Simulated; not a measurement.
# Bi4Pr2Au2, PBE +U: a self-consistent calculation at fixed positions

Program: an electronic-structure code (development build), plane waves with its own PAW datasets. The cell is strained, with displaced atoms. It was generated, and needn't be a real material.

## Input

Lengths are in Å, energies in eV and positions fractional. Keys for the starting density, mixing and convergence are left out.

```yaml
crystal:
  lattice:
    - [4.666882, -0.047302, -0.154359]
    - [-0.047302, 4.495898, 0.025895]
    - [-0.32947, 0.055272, 9.76796]
  atoms:
    - { symbol: Bi, position: [0.233744, 0.251065, 0.814992] }
    - { symbol: Bi, position: [0.736288, 0.77033, 0.142939] }
    - { symbol: Pr, position: [0.744617, 0.735569, 0.775325], spin: 2.0 }
    - { symbol: Pr, position: [0.248415, 0.206692, 0.238894], spin: -2.0 }
    - { symbol: Bi, position: [0.786692, 0.275135, 0.511912] }
    - { symbol: Bi, position: [0.271668, 0.769327, 0.52389] }
    - { symbol: Au, position: [0.791947, 0.275584, 0.979693] }
    - { symbol: Au, position: [0.249838, 0.738435, 0.003785] }
kpoints:
  mp_grid: { grid: [4, 4, 2], shift: [0.5, 0.0, 0.0] }
magnetization:
  spin_polarized: true
scf:
  occupations: { method: fermi_dirac }
hamiltonian:
  pseudopotentials: { kind: paw }
  xc: pbe
  hubbard:
    projectors: all-electron-ortho-atomic
    sites: [{ species: Pr, l: f, u: 6.63, j: 0.78 }]
basis:
  ecutwfc: 420
```

## Result

- Free energy: -89756.2067 eV per cell, -11219.5258 eV per atom (its zero depends on the PAW datasets)
- Energy extrapolated to zero smearing: -89756.1566 eV per cell
- Valence electrons: 124
- k-points at the start of the run: 16
- Spin: collinear
- Total spin moment of the cell: about 0.0 μB

Electrons near each atom are the smooth valence density's integral over a sphere (radii in Å: Bi 1.40, Pr 1.40, Au 1.40). The spheres may overlap, only waves up to 11 Å⁻¹ are summed, and the values aren't ionic charges. The spin moments are the program's own, from other spheres that don't overlap.

| Atom | Electrons | Spin moment, μB |
|---|---|---|
| Bi 1 | 13.02 | -0.01 |
| Bi 2 | 13.11 | 0.00 |
| Pr 3 | 10.51 | 1.99 |
| Pr 4 | 10.37 | -2.04 |
| Bi 5 | 12.89 | 0.00 |
| Bi 6 | 12.91 | 0.00 |
| Au 7 | 18.09 | 0.00 |
| Au 8 | 18.08 | 0.00 |

Long-wave Fourier components of the smooth valence density, as its integral over the cell times exp(-iG·r), in electrons:

| h k l | d, Å | Re | Im |
|---|---|---|---|
| 0 0 1 | 9.751 | 25.2 | 6.80 |
| 0 0 2 | 4.876 | 25.1 | -3.09 |
| 1 0 0 | 4.658 | 5.02 | -0.63 |
| 0 1 0 | 4.495 | -1.06 | 0.49 |
| 1 0 -1 | 4.316 | 2.34 | 0.81 |
| 1 0 1 | 4.099 | 3.11 | 4.24 |
| 0 1 1 | 4.098 | 1.43 | -0.88 |
| 0 1 -1 | 4.066 | -5.71 | 7.41 |
| 1 0 -2 | 3.486 | -3.33 | 1.38 |
| 0 1 2 | 3.322 | 12.4 | 2.19 |
| 0 1 -2 | 3.288 | -21.4 | 6.40 |
| 1 -1 0 | 3.268 | -13.1 | 3.73 |
| 1 0 2 | 3.261 | 10.5 | 5.63 |
| 0 0 3 | 3.250 | -11.9 | 3.27 |

A later search on this cell and these settings reached a lower state, so the state above isn't the ground state. An open f shell has many self-consistent states, and a run often ends in a higher one.
